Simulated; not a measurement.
# Sb, a composed functional: a self-consistent calculation at fixed positions

Program: an electronic-structure code (development build), plane waves with its own PAW datasets. The system is an isolated atom, molecule or cluster in a periodic box.

## Input

Lengths are in Å, energies in eV and positions fractional. Keys for the starting density, mixing and convergence are left out.

```yaml
crystal:
  lattice:
    - [10.090956, 0.0, 0.0]
    - [0.0, 10.274182, 0.0]
    - [0.0, 0.0, 8.535022]
  atoms:
    - { symbol: Sb, position: [0.594234, 0.313017, 0.015863] }
kpoints:
  mp_grid: { grid: [1, 1, 1], shift: [0.0, 0.0, 0.0] }
magnetization:
  spin_polarized: false
scf:
  occupations: { method: fermi_dirac }
  lower_state_search: "off"
hamiltonian:
  pseudopotentials: { kind: paw }
  xc: { exchange: { rpbe: 0.65, rpw86: 0.35 }, correlation: pbe }
basis:
  ecutwfc: 420
```

## Result

- Free energy: -6504.4100 eV per cell, -6504.4100 eV per atom (its zero depends on the PAW datasets)
- Energy extrapolated to zero smearing: -6504.2020 eV per cell
- Valence electrons: 15
- k-points at the start of the run: 1
- Spin: not polarised

Electrons near each atom are the smooth valence density's integral over a sphere (radii in Å: Sb 1.40). The spheres may overlap, only waves up to 11 Å⁻¹ are summed, and the values aren't ionic charges.

| Atom | Electrons |
|---|---|
| Sb 1 | 12.79 |

Long-wave Fourier components of the smooth valence density, as its integral over the cell times exp(-iG·r), in electrons:

| h k l | d, Å | Re | Im |
|---|---|---|---|
| 0 1 0 | 10.274 | -5.45 | -13.0 |
| 1 0 0 | 10.091 | -11.7 | 7.87 |
| 0 0 1 | 8.535 | 13.7 | -1.37 |
| 1 1 0 | 7.199 | 11.1 | 7.34 |
| 1 -1 0 | 7.199 | -2.60 | -13.1 |
| 0 1 1 | 6.565 | -6.20 | -11.5 |
| 0 1 -1 | 6.565 | -3.81 | -12.5 |
| 1 0 1 | 6.517 | -10.0 | 8.31 |
| 1 0 -1 | 6.517 | -11.5 | 6.16 |
| 1 1 1 | 5.503 | 11.0 | 5.75 |
| 1 1 -1 | 5.503 | 9.60 | 7.80 |
| 1 -1 1 | 5.503 | -3.61 | -11.8 |
| 1 -1 -1 | 5.503 | -1.19 | -12.3 |
| 0 2 0 | 5.137 | -8.47 | 8.58 |

This state isn't known to be the ground state.
